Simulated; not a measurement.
# Na4IBr2, a composed functional: a self-consistent calculation at fixed positions

Program: an electronic-structure code (development build), plane waves with its own PAW datasets. The cell is a crystal's, with a point defect. It was generated, and needn't be a real material.

## Input

Lengths are in Å, energies in eV and positions fractional. Keys for the starting density, mixing and convergence are left out.

```yaml
crystal:
  lattice:
    - [4.416424, 0.024044, -0.031658]
    - [0.040983, 7.523158, -0.010349]
    - [-0.065626, -2.588771, 7.098246]
  atoms:
    - { symbol: Na, position: [0.017602, 0.766165, 0.259864] }
    - { symbol: Na, position: [0.517974, 0.769838, 0.748429] }
    - { symbol: Na, position: [0.039552, 0.234925, 0.752091] }
    - { symbol: Na, position: [0.523443, 0.224427, 0.239122] }
    - { symbol: I, position: [0.523053, 0.492191, 0.994926] }
    - { symbol: Br, position: [0.023284, 0.997816, 0.001735] }
    - { symbol: Br, position: [0.512835, 0.997306, 0.501255] }
kpoints:
  mp_grid: { grid: [4, 3, 3], shift: [0.5, 0.0, 0.5] }
magnetization:
  spin_polarized: false
scf:
  occupations: { method: fermi_dirac }
  lower_state_search: "off"
hamiltonian:
  pseudopotentials: { kind: paw }
  xc: { exchange: slater, correlation: pbe }
basis:
  ecutwfc: 420
```

## Result

- Free energy: -18430.8292 eV per cell, -2632.9756 eV per atom (its zero depends on the PAW datasets)
- Energy extrapolated to zero smearing: -18430.8014 eV per cell
- Valence electrons: 67
- k-points at the start of the run: 18
- Spin: not polarised

Electrons near each atom are the smooth valence density's integral over a sphere (radii in Å: Na 1.40, I 1.40, Br 1.40). The spheres may overlap, only waves up to 11 Å⁻¹ are summed, and the values aren't ionic charges.

| Atom | Electrons |
|---|---|
| Na 1 | 8.20 |
| Na 2 | 8.19 |
| Na 3 | 8.22 |
| Na 4 | 8.20 |
| I 5 | 15.10 |
| Br 6 | 6.03 |
| Br 7 | 6.03 |

Long-wave Fourier components of the smooth valence density, as its integral over the cell times exp(-iG·r), in electrons:

| h k l | d, Å | Re | Im |
|---|---|---|---|
| 0 0 1 | 7.094 | 15.4 | 0.51 |
| 0 1 0 | 7.064 | 0.68 | -0.54 |
| 0 1 -1 | 6.179 | -14.9 | -1.15 |
| 1 0 0 | 4.416 | -13.1 | 0.84 |
| 0 1 1 | 4.318 | -12.8 | -2.54 |
| 1 0 -1 | 3.773 | -5.78 | 1.58 |
| 1 1 0 | 3.753 | 10.5 | -1.30 |
| 1 -1 0 | 3.736 | 11.7 | -2.63 |
| 1 0 1 | 3.725 | -3.50 | 0.25 |
| 0 1 -2 | 3.725 | -5.92 | 0.47 |
| 0 2 -1 | 3.712 | 13.0 | 0.69 |
| 1 1 -1 | 3.622 | -8.69 | 2.02 |
| 1 -1 1 | 3.564 | -8.66 | 1.58 |
| 0 0 2 | 3.547 | -9.01 | 0.56 |

This state isn't known to be the ground state.
